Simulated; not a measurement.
# TeS3Cu3Cl, r2SCAN +U: a self-consistent calculation at fixed positions

Program: an electronic-structure code (development build), plane waves with its own PAW datasets. The cell is a crystal's, with a point defect. It was generated, and needn't be a real material.

## Input

Lengths are in Å, energies in eV and positions fractional. Keys for the starting density, mixing and convergence are left out.

```yaml
crystal:
  lattice:
    - [3.751847, 2.143935, 3.472679]
    - [-3.858624, 2.245822, 3.523577]
    - [0.034848, -4.392883, 3.500044]
  atoms:
    - { symbol: Te, position: [0.201658, 0.258722, 0.266372] }
    - { symbol: S, position: [0.56499, 0.53735, 0.599715] }
    - { symbol: Cu, position: [0.734655, 0.241629, 0.732819], spin: 1.0 }
    - { symbol: Cu, position: [0.771128, 0.767306, 0.173072], spin: 1.0 }
    - { symbol: Cu, position: [0.185339, 0.785709, 0.755663], spin: 1.0 }
    - { symbol: S, position: [0.937956, 0.460003, 0.997463] }
    - { symbol: S, position: [0.940211, 0.976334, 0.446728] }
    - { symbol: Cl, position: [0.466482, 0.907787, 0.940731] }
kpoints:
  mp_grid: { grid: [3, 3, 3], shift: [0.5, 0.5, 0.5] }
magnetization:
  spin_polarized: true
scf:
  occupations: { method: fermi_dirac, width: 0.0325 }
  lower_state_search: "off"
hamiltonian:
  pseudopotentials: { kind: paw }
  xc: r2scan
  hubbard:
    projectors: all-electron-ortho-atomic
    sites: [{ species: Cu, l: d, u_eff: 6.76 }]
total_charge: -1
basis:
  ecutwfc: 500
```

## Result

- Free energy: -30680.6472 eV per cell, -3835.0809 eV per atom (its zero depends on the PAW datasets)
- Energy extrapolated to zero smearing: -30680.6411 eV per cell
- Valence electrons: 99
- k-points at the start of the run: 14
- Spin: collinear
- Total spin moment of the cell: about 0.2 μB

Electrons near each atom are the smooth valence density's integral over a sphere (radii in Å: Te 1.40, S 1.32, Cu 1.40, Cl 1.28). The spheres may overlap, only waves up to 11 Å⁻¹ are summed, and the values aren't ionic charges. The spin moments are the program's own, from other spheres that don't overlap.

| Atom | Electrons | Spin moment, μB |
|---|---|---|
| Te 1 | 14.18 | 0.03 |
| S 2 | 5.51 | 0.05 |
| Cu 3 | 18.89 | 0.01 |
| Cu 4 | 18.73 | 0.01 |
| Cu 5 | 18.58 | 0.00 |
| S 6 | 5.50 | 0.01 |
| S 7 | 5.46 | 0.01 |
| Cl 8 | 6.39 | 0.03 |

Long-wave Fourier components of the smooth valence density, as its integral over the cell times exp(-iG·r), in electrons:

| h k l | d, Å | Re | Im |
|---|---|---|---|
| 0 1 0 | 5.656 | 6.02 | 7.42 |
| 0 0 1 | 5.581 | 7.08 | 9.55 |
| 1 0 0 | 5.504 | 10.1 | 10.2 |
| 0 1 1 | 4.111 | 2.45 | 12.7 |
| 1 1 0 | 4.103 | 5.10 | 0.26 |
| 1 0 1 | 4.101 | 1.83 | -1.22 |
| 0 1 -1 | 3.848 | -1.50 | 9.58 |
| 1 -1 0 | 3.804 | -3.26 | -5.36 |
| 1 0 -1 | 3.760 | -2.58 | 9.21 |
| 1 1 1 | 3.498 | -18.9 | 50.7 |
| 1 -1 1 | 3.166 | 8.67 | -50.0 |
| 1 1 -1 | 3.141 | -14.1 | -53.4 |
| 1 -1 -1 | 3.121 | -15.9 | 49.2 |
| 0 2 0 | 2.828 | -42.0 | 12.5 |

This state isn't known to be the ground state.
